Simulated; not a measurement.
# PtP6K2Na, a composed functional: a self-consistent calculation at fixed positions

Program: an electronic-structure code (development build), plane waves with its own PAW datasets. The cell is a known structure type with other elements put in, at an estimated volume. It was generated, and needn't be a real material.

## Input

Lengths are in Å, energies in eV and positions fractional. Keys for the starting density, mixing and convergence are left out.

```yaml
crystal:
  lattice:
    - [0.0, 4.421589, 4.421589]
    - [4.421589, 0.0, 4.421589]
    - [4.421589, 4.421589, 0.0]
  atoms:
    - { symbol: Pt, position: [0.0, 0.0, 0.0] }
    - { symbol: P, position: [0.7707, 0.2293, 0.2293] }
    - { symbol: P, position: [0.2293, 0.7707, 0.2293] }
    - { symbol: P, position: [0.2293, 0.7707, 0.7707] }
    - { symbol: P, position: [0.7707, 0.2293, 0.7707] }
    - { symbol: P, position: [0.2293, 0.2293, 0.7707] }
    - { symbol: P, position: [0.7707, 0.7707, 0.2293] }
    - { symbol: K, position: [0.25, 0.25, 0.25] }
    - { symbol: K, position: [0.75, 0.75, 0.75] }
    - { symbol: Na, position: [0.5, 0.5, 0.5] }
kpoints:
  mp_grid: { grid: [4, 4, 4], shift: [0.0, 0.0, 0.0] }
magnetization:
  spin_polarized: false
scf:
  occupations: { method: fermi_dirac }
  lower_state_search: "off"
hamiltonian:
  pseudopotentials: { kind: paw }
  xc:
    exchange: { pbe: { weight: 1.0, kappa: 0.742, mu: 0.24 } }
    correlation: { pbe: { weight: 1.0, beta: 0.068 } }
basis:
  ecutwfc: 420
```

## Result

- Free energy: -21660.6715 eV per cell, -2166.0672 eV per atom (its zero depends on the PAW datasets)
- Energy extrapolated to zero smearing: -21660.5694 eV per cell
- Valence electrons: 75
- k-points at the start of the run: 8
- Spin: not polarised

Electrons near each atom are the smooth valence density's integral over a sphere (radii in Å: Pt 1.40, P 1.39, K 1.40, Na 1.40). The spheres may overlap, only waves up to 11 Å⁻¹ are summed, and the values aren't ionic charges.

| Atom | Electrons |
|---|---|
| Pt 1 | 19.28 |
| P 2 | 5.04 |
| P 3 | 5.04 |
| P 4 | 5.04 |
| P 5 | 5.04 |
| P 6 | 5.04 |
| P 7 | 5.04 |
| K 8 | 7.99 |
| K 9 | 7.99 |
| Na 10 | 9.10 |

Long-wave Fourier components of the smooth valence density, as its integral over the cell times exp(-iG·r), in electrons:

| h k l | d, Å | Re | Im |
|---|---|---|---|
| 0 0 1 | 5.106 | 9.58 | 0.00 |
| 0 1 0 | 5.106 | 9.58 | 0.00 |
| 1 0 0 | 5.106 | 9.58 | 0.00 |
| 1 1 1 | 5.106 | 9.58 | 0.00 |
| 0 1 1 | 4.422 | 14.7 | 0.00 |
| 1 0 1 | 4.422 | 14.7 | 0.00 |
| 1 1 0 | 4.422 | 14.7 | 0.00 |
| 0 1 -1 | 3.127 | 24.7 | 0.00 |
| 1 0 -1 | 3.127 | 24.7 | 0.00 |
| 1 1 2 | 3.127 | 24.7 | 0.00 |
| 1 -1 0 | 3.127 | 24.7 | 0.00 |
| 1 2 1 | 3.127 | 24.7 | 0.00 |
| 2 1 1 | 3.127 | 24.7 | 0.00 |
| 0 1 2 | 2.666 | 3.08 | 0.00 |

This state isn't known to be the ground state.
